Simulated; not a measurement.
# Pr2Zn2, PBE: a self-consistent calculation at fixed positions

Program: an electronic-structure code (development build), plane waves with its own PAW datasets. The cell matches entry 1537619 of the Crystallography Open Database, at 1.044 times its volume per atom.

## Input

Lengths are in Å, energies in eV and positions fractional. Keys for the starting density, mixing and convergence are left out.

```yaml
crystal:
  lattice:
    - [7.49001376, 0.0, 0.0]
    - [0.0, 3.74500688, 0.0]
    - [0.0, 0.0, 3.74500688]
  atoms:
    - { symbol: Pr, position: [0.0, 0.0, 0.0] }
    - { symbol: Pr, position: [0.5, 0.0, 0.0] }
    - { symbol: Zn, position: [0.25, 0.5, 0.5] }
    - { symbol: Zn, position: [0.75, 0.5, 0.5] }
kpoints:
  mp_grid: { grid: [3, 5, 5], shift: [0.5, 0.5, 0.5] }
magnetization:
  spin_polarized: true
scf:
  occupations: { method: fermi_dirac }
hamiltonian:
  pseudopotentials: { kind: paw }
  xc: pbe
basis:
  ecutwfc: 420
```

## Result

- Free energy: -20508.3849 eV per cell, -5127.0962 eV per atom (its zero depends on the PAW datasets)
- Energy extrapolated to zero smearing: -20508.1723 eV per cell
- Valence electrons: 50
- k-points at the start of the run: 38 (the crystal's symmetry wasn't imposed)
- Spin: collinear
- Total spin moment of the cell: about 5.3 μB

Electrons near each atom are the smooth valence density's integral over a sphere (radii in Å: Pr 1.40, Zn 1.40). The spheres may overlap, only waves up to 11 Å⁻¹ are summed, and the values aren't ionic charges. The spin moments are the program's own, from other spheres that don't overlap.

| Atom | Electrons | Spin moment, μB |
|---|---|---|
| Pr 1 | 10.46 | 2.34 |
| Pr 2 | 10.46 | 2.34 |
| Zn 3 | 11.17 | 0.05 |
| Zn 4 | 11.17 | 0.05 |

Long-wave Fourier components of the smooth valence density, as its integral over the cell times exp(-iG·r), in electrons:

| h k l | d, Å | Re | Im |
|---|---|---|---|
| 0 0 1 | 3.745 | -4.26 | 0.00 |
| 0 1 0 | 3.745 | -4.26 | 0.00 |
| 2 0 0 | 3.745 | -4.25 | 0.00 |
| 0 1 1 | 2.648 | 24.9 | 0.00 |
| 0 1 -1 | 2.648 | 24.9 | 0.00 |
| 2 0 1 | 2.648 | 24.9 | 0.00 |
| 2 0 -1 | 2.648 | 24.9 | 0.00 |
| 2 1 0 | 2.648 | 24.9 | 0.00 |
| 2 -1 0 | 2.648 | 24.9 | 0.00 |
| 2 1 1 | 2.162 | -7.15 | 0.00 |
| 2 1 -1 | 2.162 | -7.15 | 0.00 |
| 2 -1 1 | 2.162 | -7.15 | 0.00 |
| 2 -1 -1 | 2.162 | -7.15 | 0.00 |
| 0 0 2 | 1.873 | 16.1 | 0.00 |

This state isn't known to be the ground state. An open f shell has many self-consistent states, and a run often ends in a higher one.
